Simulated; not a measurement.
# Mn2O2, a composed functional: a self-consistent calculation at fixed positions

Program: an electronic-structure code (development build), plane waves with its own PAW datasets. The cell is a known structure type with other elements put in, then strained and with its atoms displaced. It was generated, and needn't be a real material.

## Input

Lengths are in Å, energies in eV and positions fractional. Keys for the starting density, mixing and convergence are left out.

```yaml
crystal:
  lattice:
    - [1.550071, 2.659922, -0.003808]
    - [-1.526165, 2.64612, -0.037549]
    - [0.053887, -0.038134, 4.895299]
  atoms:
    - { symbol: Mn, position: [0.305233, 0.31139, 0.979438], spin: 4.5 }
    - { symbol: Mn, position: [0.681462, 0.679207, 0.542663], spin: 4.5 }
    - { symbol: O, position: [0.343542, 0.333928, 0.365862] }
    - { symbol: O, position: [0.748528, 0.636927, 0.899588] }
kpoints:
  mp_grid: { grid: [7, 7, 4], shift: [0, 0, 0] }
magnetization:
  spin_polarized: true
scf:
  occupations: { method: fermi_dirac }
hamiltonian:
  pseudopotentials: { kind: paw }
  xc: { preset: r2scan0, exx: 0.368 }
basis:
  ecutwfc: 500
```

## Result

- Free energy: -8939.8518 eV per cell, -2234.9630 eV per atom (its zero depends on the PAW datasets)
- Energy extrapolated to zero smearing: -8939.8518 eV per cell
- Valence electrons: 42
- k-points at the start of the run: 99
- Spin: collinear
- Total spin moment of the cell: about 0.0 μB

Electrons near each atom are the smooth valence density's integral over a sphere (radii in Å: Mn 1.40, O 0.95). The spheres may overlap, only waves up to 11 Å⁻¹ are summed, and the values aren't ionic charges. The spin moments are the program's own, from other spheres that don't overlap.

| Atom | Electrons | Spin moment, μB |
|---|---|---|
| Mn 1 | 16.43 | -3.16 |
| Mn 2 | 15.38 | 3.60 |
| O 3 | 5.92 | 0.09 |
| O 4 | 6.29 | -0.11 |

Long-wave Fourier components of the smooth valence density, as its integral over the cell times exp(-iG·r), in electrons:

| h k l | d, Å | Re | Im |
|---|---|---|---|
| 0 0 1 | 4.894 | 1.08 | 4.13 |
| 1 0 0 | 2.672 | -9.73 | 0.39 |
| 1 1 0 | 2.653 | -18.4 | 0.05 |
| 0 1 0 | 2.650 | -12.6 | -0.69 |
| 0 0 2 | 2.447 | 17.3 | 5.32 |
| 0 1 -1 | 2.357 | 4.81 | -9.79 |
| 1 0 1 | 2.356 | -3.68 | -10.6 |
| 1 1 -1 | 2.348 | -7.28 | 10.9 |
| 1 0 -1 | 2.334 | 7.49 | -10.9 |
| 1 1 1 | 2.317 | 2.75 | 5.20 |
| 0 1 1 | 2.305 | -5.43 | -12.6 |
| 0 1 -2 | 1.822 | -10.6 | 2.22 |
| 1 0 2 | 1.815 | -0.10 | -0.35 |
| 1 1 -2 | 1.813 | -4.65 | 1.21 |

This state isn't known to be the ground state.
